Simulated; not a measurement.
# Sc4Cs4O4, a composed functional: a self-consistent calculation at fixed positions

Program: an electronic-structure code (development build), plane waves with its own PAW datasets. The cell is a known structure type with other elements put in, at an estimated volume. It was generated, and needn't be a real material.

## Input

Lengths are in Å, energies in eV and positions fractional. Keys for the starting density, mixing and convergence are left out.

```yaml
crystal:
  lattice:
    - [0.0, 0.0, 6.213482]
    - [5.112068, -5.112068, 3.106741]
    - [5.112068, 5.112068, -3.106741]
  atoms:
    - { symbol: Sc, position: [0.1464, 0.0, 0.2928] }
    - { symbol: Sc, position: [0.1464, 0.7072, 0.0] }
    - { symbol: Sc, position: [0.8536, 0.0, 0.7072] }
    - { symbol: Sc, position: [0.8536, 0.2928, 0.0] }
    - { symbol: Cs, position: [0.5, 0.7007, 0.7007] }
    - { symbol: Cs, position: [0.2007, 0.2993, 0.7007] }
    - { symbol: Cs, position: [0.5, 0.2993, 0.2993] }
    - { symbol: Cs, position: [0.7993, 0.7007, 0.2993] }
    - { symbol: O, position: [0.0, 0.292, 0.292] }
    - { symbol: O, position: [0.292, 0.708, 0.292] }
    - { symbol: O, position: [0.0, 0.708, 0.708] }
    - { symbol: O, position: [0.708, 0.292, 0.708] }
kpoints:
  mp_grid: { grid: [4, 3, 3], shift: [0.0, 0.0, 0.0] }
magnetization:
  spin_polarized: false
scf:
  occupations: { method: methfessel_paxton, width: 0.1923 }
  lower_state_search: "off"
hamiltonian:
  pseudopotentials: { kind: paw }
  xc: { exchange: { b88: 0.7, slater: 0.3 }, correlation: vwn5 }
basis:
  ecutwfc: 420
```

## Result

- Free energy: -33579.5598 eV per cell, -2798.2967 eV per atom (its zero depends on the PAW datasets)
- Energy extrapolated to zero smearing: -33579.5453 eV per cell
- Valence electrons: 104
- k-points at the start of the run: 14
- Spin: not polarised

Electrons near each atom are the smooth valence density's integral over a sphere (radii in Å: Sc 1.40, Cs 1.40, O 0.95). The spheres may overlap, only waves up to 11 Å⁻¹ are summed, and the values aren't ionic charges.

| Atom | Electrons |
|---|---|
| Sc 1 | 9.65 |
| Sc 2 | 9.65 |
| Sc 3 | 9.65 |
| Sc 4 | 9.65 |
| Cs 5 | 6.73 |
| Cs 6 | 6.74 |
| Cs 7 | 6.73 |
| Cs 8 | 6.74 |
| O 9 | 5.63 |
| O 10 | 5.63 |
| O 11 | 5.63 |
| O 12 | 5.63 |

Long-wave Fourier components of the smooth valence density, as its integral over the cell times exp(-iG·r), in electrons:

| h k l | d, Å | Re | Im |
|---|---|---|---|
| 0 0 1 | 7.230 | -0.59 | 0.00 |
| 0 1 0 | 7.230 | -0.59 | 0.00 |
| 1 0 0 | 5.310 | 21.4 | 0.00 |
| 1 0 -1 | 5.310 | 21.4 | 0.00 |
| 1 1 0 | 5.310 | 21.4 | 0.00 |
| 1 1 -1 | 5.310 | 21.4 | 0.00 |
| 0 1 1 | 5.112 | -5.45 | 0.00 |
| 0 1 -1 | 5.112 | -5.45 | 0.00 |
| 1 0 1 | 3.683 | -6.61 | 0.00 |
| 1 0 -2 | 3.683 | -6.62 | 0.00 |
| 1 1 1 | 3.683 | -6.61 | 0.00 |
| 1 1 -2 | 3.683 | -6.63 | 0.00 |
| 1 2 0 | 3.683 | -6.62 | 0.00 |
| 1 2 -1 | 3.683 | -6.63 | 0.00 |

This state isn't known to be the ground state.
